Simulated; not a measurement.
# Na2Au2O4, PBE: a self-consistent calculation at fixed positions

Program: an electronic-structure code (development build), plane waves with its own PAW datasets. The cell is strained, with displaced atoms. It was generated, and needn't be a real material.

## Input

Lengths are in Å, energies in eV and positions fractional. Keys for the starting density, mixing and convergence are left out.

```yaml
crystal:
  lattice:
    - [3.969665, 0.000186, 0.0558]
    - [1.984561, -5.696455, -0.019767]
    - [-0.081432, -0.047654, -5.622354]
  atoms:
    - { symbol: Na, position: [0.301519, 0.379193, 0.729343] }
    - { symbol: Na, position: [0.699211, 0.612181, 0.239009] }
    - { symbol: Au, position: [0.976412, 0.01897, 0.762372] }
    - { symbol: Au, position: [0.040235, 0.971184, 0.238694] }
    - { symbol: O, position: [0.119824, 0.77415, 0.028665] }
    - { symbol: O, position: [0.861221, 0.236655, 0.508438] }
    - { symbol: O, position: [0.884948, 0.225807, 0.995611] }
    - { symbol: O, position: [0.119437, 0.74727, 0.501895] }
kpoints:
  mp_grid: { grid: [5, 3, 3], shift: [0.5, 0.0, 0.5] }
magnetization:
  spin_polarized: false
scf:
  occupations: { method: fermi_dirac }
  lower_state_search: "off"
hamiltonian:
  pseudopotentials: { kind: paw }
  xc: pbe
basis:
  ecutwfc: 420
```

## Result

- Free energy: -31533.5026 eV per cell, -3941.6878 eV per atom (its zero depends on the PAW datasets)
- Energy extrapolated to zero smearing: -31533.5025 eV per cell
- Valence electrons: 80
- k-points at the start of the run: 23
- Spin: not polarised

Electrons near each atom are the smooth valence density's integral over a sphere (radii in Å: Na 1.40, Au 1.40, O 0.95). The spheres may overlap, only waves up to 11 Å⁻¹ are summed, and the values aren't ionic charges.

| Atom | Electrons |
|---|---|
| Na 1 | 8.29 |
| Na 2 | 8.29 |
| Au 3 | 18.76 |
| Au 4 | 19.12 |
| O 5 | 6.02 |
| O 6 | 5.69 |
| O 7 | 5.83 |
| O 8 | 5.64 |

Long-wave Fourier components of the smooth valence density, as its integral over the cell times exp(-iG·r), in electrons:

| h k l | d, Å | Re | Im |
|---|---|---|---|
| 0 1 0 | 5.696 | 22.3 | 0.68 |
| 0 0 1 | 5.620 | 1.71 | -0.53 |
| 0 1 1 | 4.035 | 18.9 | 1.26 |
| 0 1 -1 | 3.967 | -11.6 | 0.59 |
| 1 1 0 | 3.748 | 36.4 | -0.01 |
| 1 0 0 | 3.747 | 36.1 | -1.07 |
| 1 0 -1 | 3.166 | -4.92 | 0.82 |
| 1 1 -1 | 3.149 | 15.1 | -1.60 |
| 1 1 1 | 3.088 | -10.6 | -2.71 |
| 1 0 1 | 3.072 | 9.50 | 0.68 |
| 0 2 0 | 2.848 | 5.60 | 0.51 |
| 0 0 2 | 2.810 | -17.4 | -4.27 |
| 1 2 0 | 2.744 | 23.2 | 0.01 |
| 1 -1 0 | 2.743 | 20.4 | -1.98 |

This state isn't known to be the ground state.
